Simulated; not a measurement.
# Na4Cu2Cl4Br4, a composed functional: a self-consistent calculation at fixed positions

Program: an electronic-structure code (development build), plane waves with its own PAW datasets. The cell is a known structure type with other elements put in, then strained and with its atoms displaced. It was generated, and needn't be a real material.

## Input

Lengths are in Å, energies in eV and positions fractional. Keys for the starting density, mixing and convergence are left out.

```yaml
crystal:
  lattice:
    - [0.015122, 6.740766, 0.009427]
    - [7.563741, -3.353415, -0.02551]
    - [0.018581, -0.00945, -6.750644]
  atoms:
    - { symbol: Na, position: [0.374048, 0.740417, 0.004096] }
    - { symbol: Na, position: [0.12737, 0.266106, 0.499819] }
    - { symbol: Na, position: [0.640939, 0.264864, 0.005688] }
    - { symbol: Na, position: [0.886276, 0.736492, 0.501083] }
    - { symbol: Cu, position: [0.993967, 0.99573, 0.004036] }
    - { symbol: Cu, position: [0.509289, 0.997692, 0.484487] }
    - { symbol: Cl, position: [0.220961, 0.983334, 0.776677] }
    - { symbol: Cl, position: [0.27584, 0.994691, 0.271903] }
    - { symbol: Cl, position: [0.766119, 0.984965, 0.236456] }
    - { symbol: Cl, position: [0.708429, 0.995591, 0.731279] }
    - { symbol: Br, position: [0.161967, 0.304756, 0.007999] }
    - { symbol: Br, position: [0.326924, 0.668688, 0.515836] }
    - { symbol: Br, position: [0.872512, 0.714939, 0.983225] }
    - { symbol: Br, position: [0.639458, 0.317401, 0.515058] }
kpoints:
  mp_grid: { grid: [3, 3, 3], shift: [0.5, 0.5, 0.0] }
magnetization:
  spin_polarized: false
scf:
  occupations: { method: fermi_dirac }
  lower_state_search: "off"
hamiltonian:
  pseudopotentials: { kind: paw }
  xc: { exchange: { pbe: 0.11, slater: 0.89 }, correlation: pbe }
basis:
  ecutwfc: 420
```

## Result

- Free energy: -33718.0484 eV per cell, -2408.4320 eV per atom (its zero depends on the PAW datasets)
- Energy extrapolated to zero smearing: -33717.9538 eV per cell
- Valence electrons: 130
- k-points at the start of the run: 14
- Spin: not polarised

Electrons near each atom are the smooth valence density's integral over a sphere (radii in Å: Na 1.40, Cu 1.40, Cl 1.28, Br 1.40). The spheres may overlap, only waves up to 11 Å⁻¹ are summed, and the values aren't ionic charges.

| Atom | Electrons |
|---|---|
| Na 1 | 8.14 |
| Na 2 | 8.11 |
| Na 3 | 8.10 |
| Na 4 | 8.12 |
| Cu 5 | 19.16 |
| Cu 6 | 18.95 |
| Cl 7 | 6.21 |
| Cl 8 | 6.26 |
| Cl 9 | 6.25 |
| Cl 10 | 6.24 |
| Br 11 | 6.06 |
| Br 12 | 6.04 |
| Br 13 | 6.22 |
| Br 14 | 6.04 |

Long-wave Fourier components of the smooth valence density, as its integral over the cell times exp(-iG·r), in electrons:

| h k l | d, Å | Re | Im |
|---|---|---|---|
| 0 1 0 | 7.571 | 49.4 | 2.40 |
| 0 0 1 | 6.750 | -0.04 | -1.17 |
| 1 0 0 | 6.168 | 0.75 | 0.14 |
| 1 -1 0 | 6.148 | -1.01 | 0.67 |
| 0 1 1 | 5.052 | 1.24 | -1.89 |
| 0 1 -1 | 5.025 | 3.04 | 3.23 |
| 1 -1 -1 | 4.556 | 23.3 | -1.02 |
| 1 0 -1 | 4.554 | 23.9 | -0.94 |
| 1 0 1 | 4.553 | 23.4 | 1.36 |
| 1 -1 1 | 4.535 | 24.9 | -0.23 |
| 1 1 0 | 4.049 | 0.56 | 4.29 |
| 1 -2 0 | 4.032 | -1.25 | 1.16 |
| 0 2 0 | 3.786 | 9.55 | 4.77 |
| 1 1 1 | 3.477 | 38.4 | 0.67 |

This state isn't known to be the ground state.
